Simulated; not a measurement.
# AgAsSe2, a composed functional: a self-consistent calculation at fixed positions

Program: an electronic-structure code (development build), plane waves with its own PAW datasets. The cell is strained, with displaced atoms. It was generated, and needn't be a real material.

## Input

Lengths are in Å, energies in eV and positions fractional. Keys for the starting density, mixing and convergence are left out.

```yaml
crystal:
  lattice:
    - [3.826807, 0.000726, -0.032466]
    - [-1.912775, 3.282918, -0.007433]
    - [-1.969517, 1.046653, 6.635417]
  atoms:
    - { symbol: Ag, position: [0.502216, 0.480065, 0.503542] }
    - { symbol: As, position: [0.009755, 0.055464, 0.994314] }
    - { symbol: Se, position: [0.236806, 0.730645, 0.778953] }
    - { symbol: Se, position: [0.758187, 0.247388, 0.235379] }
kpoints:
  mp_grid: { grid: [3, 3, 2], shift: [0, 0, 0] }
magnetization:
  spin_polarized: false
scf:
  occupations: { method: fermi_dirac }
hamiltonian:
  pseudopotentials: { kind: paw }
  xc:
    exchange: pbe
    correlation: pbe
    exx: { coeff: 0.353, omega: 0.143 }
basis:
  ecutwfc: 420
```

## Result

The hybrid ran on the mesh above. Its free energy and density were then corrected to a 6×6×3 mesh, by adding the change that a PBE run showed between the two meshes.

- Free energy: -23395.3930 eV per cell, -5848.8482 eV per atom (its zero depends on the PAW datasets)
- Valence electrons: 66
- k-points at the start of the run: 10
- Spin: not polarised

Electrons near each atom are the smooth valence density's integral over a sphere (radii in Å: Ag 1.40, As 1.40, Se 1.40). The spheres may overlap, only waves up to 11 Å⁻¹ are summed, and the values aren't ionic charges.

| Atom | Electrons |
|---|---|
| Ag 1 | 17.97 |
| As 2 | 13.82 |
| Se 3 | 15.12 |
| Se 4 | 15.05 |

Long-wave Fourier components of the smooth valence density, as the integral over the cell of the density times exp(-iG·r), in electrons:

| h k l | d, Å | Re | Im |
|---|---|---|---|
| 0 0 1 | 6.626 | 0.19 | 0.66 |
| 0 0 2 | 3.313 | 1.86 | 2.14 |
| 1 -1 -1 | 3.265 | -6.66 | 4.12 |
| 1 0 0 | 3.250 | -1.44 | -0.41 |
| 0 1 0 | 3.247 | -4.69 | -5.20 |
| 1 0 -1 | 3.158 | 1.38 | -2.21 |
| 1 -1 0 | 3.130 | 0.40 | 2.25 |
| 0 1 1 | 3.104 | 0.45 | -2.30 |
| 1 -1 -2 | 2.762 | 40.7 | 1.57 |
| 0 1 -1 | 2.757 | 40.5 | 0.58 |
| 1 0 1 | 2.725 | 41.4 | -1.25 |
| 1 0 -2 | 2.570 | -8.85 | -2.20 |
| 1 -1 1 | 2.533 | -4.91 | 4.78 |
| 0 1 2 | 2.514 | -6.71 | -3.18 |

This state isn't known to be the ground state.
